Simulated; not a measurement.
# As2LuRb, r2SCAN: a self-consistent calculation at fixed positions

Program: an electronic-structure code (development build), plane waves with its own PAW datasets. The cell is a known structure type with other elements put in, at an estimated volume. It was generated, and needn't be a real material.

## Input

Lengths are in Å, energies in eV and positions fractional. Keys for the starting density, mixing and convergence are left out.

```yaml
crystal:
  lattice:
    - [4.055505, 0.0, 0.0]
    - [-2.027752, 3.512175, 0.0]
    - [0.0, -2.341447, 7.730473]
  atoms:
    - { symbol: As, position: [0.23179, 0.46358, 0.69537] }
    - { symbol: As, position: [0.76821, 0.53642, 0.30463] }
    - { symbol: Lu, position: [0.5, 0.0, 0.5] }
    - { symbol: Rb, position: [0.0, 0.0, 0.0] }
kpoints:
  mp_grid: { grid: [5, 5, 3], shift: [0.0, 0.5, 0.0] }
magnetization:
  spin_polarized: false
scf:
  occupations: { method: fermi_dirac }
  lower_state_search: "off"
hamiltonian:
  pseudopotentials: { kind: paw }
  xc: r2scan
basis:
  ecutwfc: 500
```

## Result

- Free energy: -27753.6266 eV per cell, -6938.4066 eV per atom (its zero depends on the PAW datasets)
- Energy extrapolated to zero smearing: -27753.5740 eV per cell
- Valence electrons: 64
- k-points at the start of the run: 24
- Spin: not polarised

Electrons near each atom are the smooth valence density's integral over a sphere (radii in Å: As 1.40, Lu 1.40, Rb 1.40). The spheres may overlap, only waves up to 11 Å⁻¹ are summed, and the values aren't ionic charges.

| Atom | Electrons |
|---|---|
| As 1 | 14.09 |
| As 2 | 14.09 |
| Lu 3 | 22.93 |
| Rb 4 | 7.51 |

Long-wave Fourier components of the smooth valence density, as its integral over the cell times exp(-iG·r), in electrons:

| h k l | d, Å | Re | Im |
|---|---|---|---|
| 0 0 1 | 7.731 | -25.0 | 0.00 |
| 0 0 2 | 3.865 | 6.73 | 0.00 |
| 0 1 -1 | 3.473 | -11.1 | 0.00 |
| 1 0 0 | 3.473 | -11.1 | 0.00 |
| 1 -1 0 | 3.473 | -11.1 | 0.00 |
| 1 -1 1 | 3.361 | 1.92 | 0.00 |
| 0 1 0 | 3.361 | 1.93 | 0.00 |
| 1 0 -1 | 3.361 | 1.92 | 0.00 |
| 0 1 -2 | 3.004 | 39.5 | 0.00 |
| 1 -1 -1 | 3.004 | 39.5 | 0.00 |
| 1 0 1 | 3.004 | 39.5 | 0.00 |
| 1 -1 2 | 2.800 | -2.26 | 0.00 |
| 0 1 1 | 2.800 | -2.26 | 0.00 |
| 1 0 -2 | 2.800 | -2.26 | 0.00 |

This state isn't known to be the ground state.
